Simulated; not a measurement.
# Zr8Ca4, r2SCAN: a self-consistent calculation at fixed positions

Program: an electronic-structure code (development build), plane waves with its own PAW datasets. The cell is a known structure type with other elements put in, at an estimated volume. It was generated, and needn't be a real material.

## Input

Lengths are in Å, energies in eV and positions fractional. Keys for the starting density, mixing and convergence are left out.

```yaml
crystal:
  lattice:
    - [3.184418, 5.51557, 0.0]
    - [-3.184418, 5.51557, 0.0]
    - [0.0, 0.0, 10.331737]
  atoms:
    - { symbol: Zr, position: [0.0, 0.0, 0.0] }
    - { symbol: Zr, position: [0.0, 0.0, 0.5] }
    - { symbol: Zr, position: [0.83119, 0.83119, 0.25] }
    - { symbol: Zr, position: [0.16881, 0.66238, 0.75] }
    - { symbol: Zr, position: [0.33762, 0.83119, 0.25] }
    - { symbol: Zr, position: [0.16881, 0.16881, 0.75] }
    - { symbol: Zr, position: [0.83119, 0.33762, 0.25] }
    - { symbol: Zr, position: [0.66238, 0.16881, 0.75] }
    - { symbol: Ca, position: [0.3333, 0.3334, 0.06193] }
    - { symbol: Ca, position: [0.6666, 0.6667, 0.56193] }
    - { symbol: Ca, position: [0.3333, 0.3334, 0.43807] }
    - { symbol: Ca, position: [0.6667, 0.6667, 0.93807] }
kpoints:
  mp_grid: { grid: [3, 3, 2], shift: [0.0, 0.0, 0.5] }
magnetization:
  spin_polarized: false
scf:
  occupations: { method: fermi_dirac }
  lower_state_search: "off"
hamiltonian:
  pseudopotentials: { kind: paw }
  xc: r2scan
basis:
  ecutwfc: 500
```

## Result

- Free energy: -40841.9638 eV per cell, -3403.4970 eV per atom (its zero depends on the PAW datasets)
- Energy extrapolated to zero smearing: -40841.5776 eV per cell
- Valence electrons: 136
- k-points at the start of the run: 6
- Spin: not polarised

Electrons near each atom are the smooth valence density's integral over a sphere (radii in Å: Zr 1.40, Ca 1.40). The spheres may overlap, only waves up to 11 Å⁻¹ are summed, and the values aren't ionic charges.

| Atom | Electrons |
|---|---|
| Zr 1 | 9.93 |
| Zr 2 | 9.93 |
| Zr 3 | 9.94 |
| Zr 4 | 9.94 |
| Zr 5 | 9.94 |
| Zr 6 | 9.94 |
| Zr 7 | 9.94 |
| Zr 8 | 9.94 |
| Ca 9 | 8.35 |
| Ca 10 | 8.35 |
| Ca 11 | 8.35 |
| Ca 12 | 8.35 |

Long-wave Fourier components of the smooth valence density, as its integral over the cell times exp(-iG·r), in electrons:

| h k l | d, Å | Re | Im |
|---|---|---|---|
| 0 1 0 | 5.516 | 11.5 | 0.01 |
| 1 0 0 | 5.516 | 11.5 | 0.00 |
| 1 1 0 | 5.516 | 11.5 | 0.00 |
| 0 0 2 | 5.166 | -14.4 | 0.00 |
| 0 1 1 | 4.866 | 5.83 | 0.00 |
| 0 1 -1 | 4.866 | -5.83 | 0.00 |
| 1 0 1 | 4.866 | 5.83 | 0.00 |
| 1 0 -1 | 4.866 | -5.82 | 0.00 |
| 1 1 1 | 4.866 | -5.83 | 0.00 |
| 1 1 -1 | 4.866 | 5.82 | 0.00 |
| 0 1 2 | 3.770 | -1.46 | 0.00 |
| 0 1 -2 | 3.770 | -1.46 | 0.00 |
| 1 0 2 | 3.770 | -1.46 | 0.00 |
| 1 0 -2 | 3.770 | -1.45 | 0.00 |

This state isn't known to be the ground state.
